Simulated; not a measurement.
# Al4O6, r2SCAN: a self-consistent calculation at fixed positions

Program: an electronic-structure code (development build), plane waves with its own PAW datasets. The cell is strained, with displaced atoms. It was generated, and needn't be a real material.

## Input

Lengths are in Å, energies in eV and positions fractional. Keys for the starting density, mixing and convergence are left out.

```yaml
crystal:
  lattice:
    - [2.40919, 4.080205, -0.057099]
    - [-2.373224, 4.05944, -0.1981]
    - [0.116321, -2.847293, 4.469243]
  atoms:
    - { symbol: Al, position: [0.346719, 0.336899, 0.061048] }
    - { symbol: Al, position: [0.165649, 0.144004, 0.447341] }
    - { symbol: Al, position: [0.657871, 0.660502, 0.956541] }
    - { symbol: Al, position: [0.863323, 0.850024, 0.551683] }
    - { symbol: O, position: [0.5588, 0.953515, 0.745685] }
    - { symbol: O, position: [0.240569, 0.551748, 0.758485] }
    - { symbol: O, position: [0.938582, 0.239704, 0.753078] }
    - { symbol: O, position: [0.43968, 0.059155, 0.254514] }
    - { symbol: O, position: [0.767108, 0.462971, 0.277899] }
    - { symbol: O, position: [0.069533, 0.74881, 0.239807] }
kpoints:
  mp_grid: { grid: [5, 5, 4], shift: [0.0, 0.0, 0.0] }
magnetization:
  spin_polarized: false
scf:
  occupations: { method: fermi_dirac }
  lower_state_search: "off"
hamiltonian:
  pseudopotentials: { kind: paw }
  xc: r2scan
basis:
  ecutwfc: 500
```

## Result

- Free energy: -5589.5786 eV per cell, -558.9579 eV per atom (its zero depends on the PAW datasets)
- Energy extrapolated to zero smearing: -5589.5786 eV per cell
- Valence electrons: 48
- k-points at the start of the run: 51
- Spin: not polarised

Electrons near each atom are the smooth valence density's integral over a sphere (radii in Å: Al 1.40, O 0.95). The spheres may overlap, only waves up to 11 Å⁻¹ are summed, and the values aren't ionic charges.

| Atom | Electrons |
|---|---|
| Al 1 | 3.86 |
| Al 2 | 4.23 |
| Al 3 | 3.57 |
| Al 4 | 4.40 |
| O 5 | 5.92 |
| O 6 | 5.93 |
| O 7 | 5.99 |
| O 8 | 5.98 |
| O 9 | 5.94 |
| O 10 | 6.00 |

Long-wave Fourier components of the smooth valence density, as its integral over the cell times exp(-iG·r), in electrons:

| h k l | d, Å | Re | Im |
|---|---|---|---|
| 0 0 1 | 4.372 | -0.53 | 0.00 |
| 1 0 0 | 3.969 | 0.79 | -0.40 |
| 1 1 -1 | 3.952 | 1.45 | 0.37 |
| 0 1 0 | 3.822 | 0.26 | 0.08 |
| 0 1 -1 | 3.611 | -4.51 | -0.08 |
| 1 0 -1 | 3.470 | -2.44 | -1.07 |
| 1 1 0 | 3.362 | -4.61 | 0.28 |
| 1 1 -2 | 2.633 | 0.84 | -0.57 |
| 1 0 1 | 2.595 | 1.73 | -1.10 |
| 0 1 1 | 2.463 | 3.16 | 0.86 |
| 1 -1 0 | 2.388 | -11.1 | -0.19 |
| 2 1 -1 | 2.368 | -8.99 | 0.24 |
| 1 2 -1 | 2.345 | -11.9 | 0.06 |
| 0 1 -2 | 2.296 | -1.26 | 1.51 |

This state isn't known to be the ground state.
